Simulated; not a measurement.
# CSiNH5, PBEsol: a self-consistent calculation at fixed positions

Program: an electronic-structure code (development build), plane waves with its own PAW datasets. The system is an isolated atom, molecule or cluster in a periodic box.

## Input

Lengths are in Å, energies in eV and positions fractional. Keys for the starting density, mixing and convergence are left out.

```yaml
crystal:
  lattice:
    - [12.502198, 0.0, 0.0]
    - [0.0, 13.086722, 0.0]
    - [0.0, 0.0, 12.24887]
  atoms:
    - { symbol: C, position: [0.563081465, 0.419891766, 0.454871452] }
    - { symbol: Si, position: [0.473605487, 0.513521099, 0.525067454] }
    - { symbol: "N", position: [0.52476631, 0.602561203, 0.590394426] }
    - { symbol: H, position: [0.560874604, 0.436305515, 0.367919384] }
    - { symbol: H, position: [0.639535643, 0.426409672, 0.484199946] }
    - { symbol: H, position: [0.529347014, 0.344364046, 0.464365296] }
    - { symbol: H, position: [0.360464357, 0.501008182, 0.523716218] }
    - { symbol: H, position: [0.473812058, 0.655635954, 0.632080616] }
kpoints:
  mp_grid: { grid: [1, 1, 1], shift: [0.0, 0.0, 0.0] }
magnetization:
  spin_polarized: false
scf:
  occupations: { method: fermi_dirac, width: 0.018 }
  lower_state_search: "off"
hamiltonian:
  pseudopotentials: { kind: paw }
  xc: pbesol
basis:
  ecutwfc: 420
```

## Result

- Free energy: -1324.2574 eV per cell, -165.5322 eV per atom (its zero depends on the PAW datasets)
- Energy extrapolated to zero smearing: -1324.2574 eV per cell
- Valence electrons: 18
- k-points at the start of the run: 1
- Spin: not polarised

Electrons near each atom are the smooth valence density's integral over a sphere (radii in Å: C 1.06, Si 1.40, N 1.02, H 0.66). The spheres may overlap, only waves up to 11 Å⁻¹ are summed, and the values aren't ionic charges.

| Atom | Electrons |
|---|---|
| C 1 | 4.59 |
| Si 2 | 4.84 |
| N 3 | 5.13 |
| H 4 | 0.86 |
| H 5 | 0.94 |
| H 6 | 0.87 |
| H 7 | 0.74 |
| H 8 | 0.85 |

Long-wave Fourier components of the smooth valence density, as its integral over the cell times exp(-iG·r), in electrons:

| h k l | d, Å | Re | Im |
|---|---|---|---|
| 0 1 0 | 13.087 | -14.9 | 0.75 |
| 1 0 0 | 12.502 | -16.1 | 2.17 |
| 0 0 1 | 12.249 | -15.7 | 2.08 |
| 1 1 0 | 9.040 | 14.2 | -2.62 |
| 1 -1 0 | 9.040 | 12.3 | -0.66 |
| 0 1 1 | 8.943 | 9.82 | -1.71 |
| 0 1 -1 | 8.943 | 16.3 | 1.27 |
| 1 0 1 | 8.749 | 14.6 | -3.92 |
| 1 0 -1 | 8.749 | 13.4 | 0.20 |
| 1 1 1 | 7.274 | -9.95 | 2.77 |
| 1 1 -1 | 7.274 | -14.9 | 0.91 |
| 1 -1 1 | 7.274 | -14.2 | 2.96 |
| 1 -1 -1 | 7.274 | -7.10 | -1.10 |
| 0 2 0 | 6.543 | 7.58 | -0.78 |

This state isn't known to be the ground state.
